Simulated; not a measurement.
# PdMg, HSE06: a self-consistent calculation at fixed positions

Program: an electronic-structure code (development build), plane waves with its own PAW datasets. The cell matches entry 1522945 of the Crystallography Open Database, at 1.046 times its volume per atom.

## Input

Lengths are in Å, energies in eV and positions fractional. Keys for the starting density, mixing and convergence are left out.

```yaml
crystal:
  lattice:
    - [3.16682767, 0.0, 0.0]
    - [0.0, 3.16682767, 0.0]
    - [0.0, 0.0, 3.16682767]
  atoms:
    - { symbol: Pd, position: [0.5, 0.5, 0.5], spin: 1.0 }
    - { symbol: Mg, position: [0.0, 0.0, 0.0] }
kpoints:
  mp_grid: { grid: [3, 3, 3], shift: [0, 0, 0] }
magnetization:
  spin_polarized: true
scf:
  occupations: { method: cold, width: 0.024 }
hamiltonian:
  pseudopotentials: { kind: paw }
  xc: hse06
basis:
  ecutwfc: 420
```

## Result

The hybrid ran on the mesh above. Its free energy and density were then corrected to a 6×6×6 mesh, by adding the change that a PBE run showed between the two meshes.

- Free energy: -8901.0769 eV per cell, -4450.5385 eV per atom (its zero depends on the PAW datasets)
- Valence electrons: 28
- k-points at the start of the run: 4
- Spin: collinear, with every site's spin moment under 0.01 μB

Electrons near each atom are the smooth valence density's integral over a sphere (radii in Å: Pd 1.40, Mg 1.40). The spheres may overlap, only waves up to 11 Å⁻¹ are summed, and the values aren't ionic charges.

| Atom | Electrons |
|---|---|
| Pd 1 | 17.36 |
| Mg 2 | 9.20 |

Long-wave Fourier components of the smooth valence density, as its integral over the cell times exp(-iG·r), in electrons:

| h k l | d, Å | Re | Im |
|---|---|---|---|
| 0 0 1 | 3.167 | -4.91 | 0.00 |
| 0 1 0 | 3.167 | -4.91 | 0.00 |
| 1 0 0 | 3.167 | -4.91 | 0.00 |
| 0 1 1 | 2.239 | 14.8 | 0.00 |
| 0 1 -1 | 2.239 | 14.8 | 0.00 |
| 1 0 1 | 2.239 | 14.8 | 0.00 |
| 1 0 -1 | 2.239 | 14.8 | 0.00 |
| 1 1 0 | 2.239 | 14.8 | 0.00 |
| 1 -1 0 | 2.239 | 14.8 | 0.00 |
| 1 1 1 | 1.828 | -0.97 | 0.00 |
| 1 1 -1 | 1.828 | -0.97 | 0.00 |
| 1 -1 1 | 1.828 | -0.97 | 0.00 |
| 1 -1 -1 | 1.828 | -0.97 | 0.00 |
| 0 0 2 | 1.583 | 9.65 | 0.00 |

This state isn't known to be the ground state.
